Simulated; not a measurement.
# BrCl3, a composed functional: a self-consistent calculation at fixed positions

Program: an electronic-structure code (development build), plane waves with its own PAW datasets. The system is an isolated atom, molecule or cluster in a periodic box.

## Input

Lengths are in Å, energies in eV and positions fractional. Keys for the starting density, mixing and convergence are left out.

```yaml
crystal:
  lattice:
    - [13.944422, 0.0, 0.0]
    - [0.0, 15.193785, 0.0]
    - [0.0, 0.0, 15.025605]
  atoms:
    - { symbol: Br, position: [0.517919184, 0.507476551, 0.467039764] }
    - { symbol: Cl, position: [0.421746733, 0.612932894, 0.413244964] }
    - { symbol: Cl, position: [0.561835736, 0.387067106, 0.391399498] }
    - { symbol: Cl, position: [0.578253267, 0.521390729, 0.608600502] }
kpoints:
  mp_grid: { grid: [1, 1, 1], shift: [0.0, 0.0, 0.0] }
magnetization:
  spin_polarized: false
scf:
  occupations: { method: fermi_dirac }
  lower_state_search: "off"
hamiltonian:
  pseudopotentials: { kind: paw }
  xc:
    exchange: { pbe: { weight: 1.0, kappa: 0.714, mu: 0.2382 } }
    correlation: pbe
basis:
  ecutwfc: 420
```

## Result

- Free energy: -6037.7594 eV per cell, -1509.4398 eV per atom (its zero depends on the PAW datasets)
- Energy extrapolated to zero smearing: -6037.7593 eV per cell
- Valence electrons: 28
- k-points at the start of the run: 1
- Spin: not polarised

Electrons near each atom are the smooth valence density's integral over a sphere (radii in Å: Br 1.40, Cl 1.28). The spheres may overlap, only waves up to 11 Å⁻¹ are summed, and the values aren't ionic charges.

| Atom | Electrons |
|---|---|
| Br 1 | 6.09 |
| Cl 2 | 6.13 |
| Cl 3 | 6.13 |
| Cl 4 | 6.10 |

Long-wave Fourier components of the smooth valence density, as its integral over the cell times exp(-iG·r), in electrons:

| h k l | d, Å | Re | Im |
|---|---|---|---|
| 0 1 0 | 15.194 | -23.8 | 1.23 |
| 0 0 1 | 15.026 | -22.9 | -4.88 |
| 1 0 0 | 13.944 | -24.8 | 3.32 |
| 0 1 1 | 10.684 | 18.5 | 1.60 |
| 0 1 -1 | 10.684 | 20.5 | -4.26 |
| 1 1 0 | 10.274 | 24.3 | -4.22 |
| 1 -1 0 | 10.274 | 17.9 | -2.44 |
| 1 0 1 | 10.221 | 18.5 | 2.07 |
| 1 0 -1 | 10.221 | 22.2 | -6.87 |
| 1 1 1 | 8.481 | -17.2 | -1.53 |
| 1 1 -1 | 8.481 | -22.7 | 8.49 |
| 1 -1 1 | 8.481 | -14.0 | 0.96 |
| 1 -1 -1 | 8.481 | -15.7 | 1.95 |
| 0 2 0 | 7.597 | 13.8 | -2.21 |

This state isn't known to be the ground state.
